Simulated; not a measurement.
# CeSn3, PBEsol: a self-consistent calculation at fixed positions

Program: an electronic-structure code (development build), plane waves with its own PAW datasets. The cell is strained, with displaced atoms. It was generated, and needn't be a real material.

## Input

Lengths are in Å, energies in eV and positions fractional. Keys for the starting density, mixing and convergence are left out.

```yaml
crystal:
  lattice:
    - [4.723232, 0.070626, 0.100283]
    - [0.070626, 4.546331, 0.074463]
    - [0.100283, 0.074463, 4.777423]
  atoms:
    - { symbol: Ce, position: [0.980459, 0.016597, 0.98432] }
    - { symbol: Sn, position: [0.989211, 0.497195, 0.53513] }
    - { symbol: Sn, position: [0.49114, 0.059324, 0.509549] }
    - { symbol: Sn, position: [0.44543, 0.494387, 0.952607] }
kpoints:
  mp_grid: { grid: [4, 4, 4], shift: [0.0, 0.5, 0.5] }
magnetization:
  spin_polarized: false
scf:
  occupations: { method: fermi_dirac, width: 0.0451 }
  lower_state_search: "off"
hamiltonian:
  pseudopotentials: { kind: paw }
  xc: pbesol
basis:
  ecutwfc: 420
```

## Result

- Free energy: -24335.9031 eV per cell, -6083.9758 eV per atom (its zero depends on the PAW datasets)
- Energy extrapolated to zero smearing: -24335.8774 eV per cell
- Valence electrons: 54
- k-points at the start of the run: 32
- Spin: not polarised

Electrons near each atom are the smooth valence density's integral over a sphere (radii in Å: Ce 1.40, Sn 1.40). The spheres may overlap, only waves up to 11 Å⁻¹ are summed, and the values aren't ionic charges.

| Atom | Electrons |
|---|---|
| Ce 1 | 9.41 |
| Sn 2 | 12.32 |
| Sn 3 | 12.29 |
| Sn 4 | 12.33 |

Long-wave Fourier components of the smooth valence density, as its integral over the cell times exp(-iG·r), in electrons:

| h k l | d, Å | Re | Im |
|---|---|---|---|
| 0 0 1 | 4.772 | -3.26 | 7.07 |
| 1 0 0 | 4.718 | -2.47 | -2.58 |
| 0 1 0 | 4.543 | -3.88 | -5.26 |
| 1 0 1 | 3.427 | -1.74 | -2.82 |
| 0 1 1 | 3.343 | -2.42 | -0.99 |
| 1 1 0 | 3.322 | -3.71 | 5.33 |
| 1 0 -1 | 3.288 | -3.28 | -1.83 |
| 0 1 -1 | 3.241 | -3.27 | 5.89 |
| 1 -1 0 | 3.225 | -3.36 | -0.26 |
| 1 1 1 | 2.795 | 24.6 | 1.40 |
| 1 -1 1 | 2.680 | 23.5 | 6.74 |
| 1 -1 -1 | 2.665 | 24.3 | 5.89 |
| 1 1 -1 | 2.663 | 24.8 | 0.62 |
| 0 0 2 | 2.386 | 20.3 | 0.69 |

This state isn't known to be the ground state.
